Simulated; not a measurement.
# Yb2Cu2Si2, PBE: a self-consistent calculation at fixed positions

Program: an electronic-structure code (development build), plane waves with its own PAW datasets. The cell matches entry 1542221 of the Crystallography Open Database, at 1.016 times its volume per atom.

## Input

Lengths are in Å, energies in eV and positions fractional. Keys for the starting density, mixing and convergence are left out.

```yaml
crystal:
  lattice:
    - [4.15226194, 0.0, 0.0]
    - [-2.07613097, 3.59595938, 0.0]
    - [0.0, 0.0, 7.18854065]
  atoms:
    - { symbol: Yb, position: [0.0, 0.0, 0.0] }
    - { symbol: Yb, position: [0.0, 0.0, 0.5] }
    - { symbol: Cu, position: [0.3333, 0.6667, 0.25] }
    - { symbol: Cu, position: [0.6666, 0.3333, 0.75] }
    - { symbol: Si, position: [0.3333, 0.6667, 0.75] }
    - { symbol: Si, position: [0.6666, 0.3333, 0.25] }
kpoints:
  mp_grid: { grid: [5, 5, 3], shift: [0.0, 0.0, 0.0] }
magnetization:
  spin_polarized: false
scf:
  occupations: { method: fermi_dirac, width: 0.1208 }
hamiltonian:
  pseudopotentials: { kind: paw }
  xc: pbe
basis:
  ecutwfc: 420
```

## Result

- Free energy: -42115.0636 eV per cell, -7019.1773 eV per atom (its zero depends on the PAW datasets)
- Energy extrapolated to zero smearing: -42114.8334 eV per cell
- Valence electrons: 94
- k-points at the start of the run: 18
- Spin: not polarised

Electrons near each atom are the smooth valence density's integral over a sphere (radii in Å: Yb 1.40, Cu 1.40, Si 1.40). The spheres may overlap, only waves up to 11 Å⁻¹ are summed, and the values aren't ionic charges.

| Atom | Electrons |
|---|---|
| Yb 1 | 22.10 |
| Yb 2 | 22.10 |
| Cu 3 | 18.80 |
| Cu 4 | 18.80 |
| Si 5 | 3.45 |
| Si 6 | 3.45 |

Long-wave Fourier components of the smooth valence density, as its integral over the cell times exp(-iG·r), in electrons:

| h k l | d, Å | Re | Im |
|---|---|---|---|
| 1 0 0 | 3.596 | 18.8 | -0.01 |
| 1 -1 0 | 3.596 | 18.8 | -0.01 |
| 0 1 0 | 3.596 | 18.8 | 0.00 |
| 0 0 2 | 3.594 | 1.46 | 0.00 |
| 1 0 1 | 3.216 | -23.7 | -0.01 |
| 1 0 -1 | 3.216 | 23.7 | 0.01 |
| 1 -1 1 | 3.216 | 23.7 | 0.01 |
| 1 -1 -1 | 3.216 | -23.7 | -0.01 |
| 0 1 1 | 3.216 | 23.7 | 0.00 |
| 0 1 -1 | 3.216 | -23.7 | 0.00 |
| 1 0 2 | 2.542 | 43.3 | 0.00 |
| 1 0 -2 | 2.542 | 43.3 | 0.00 |
| 1 -1 2 | 2.542 | 43.3 | 0.00 |
| 1 -1 -2 | 2.542 | 43.3 | 0.00 |

This state isn't known to be the ground state.
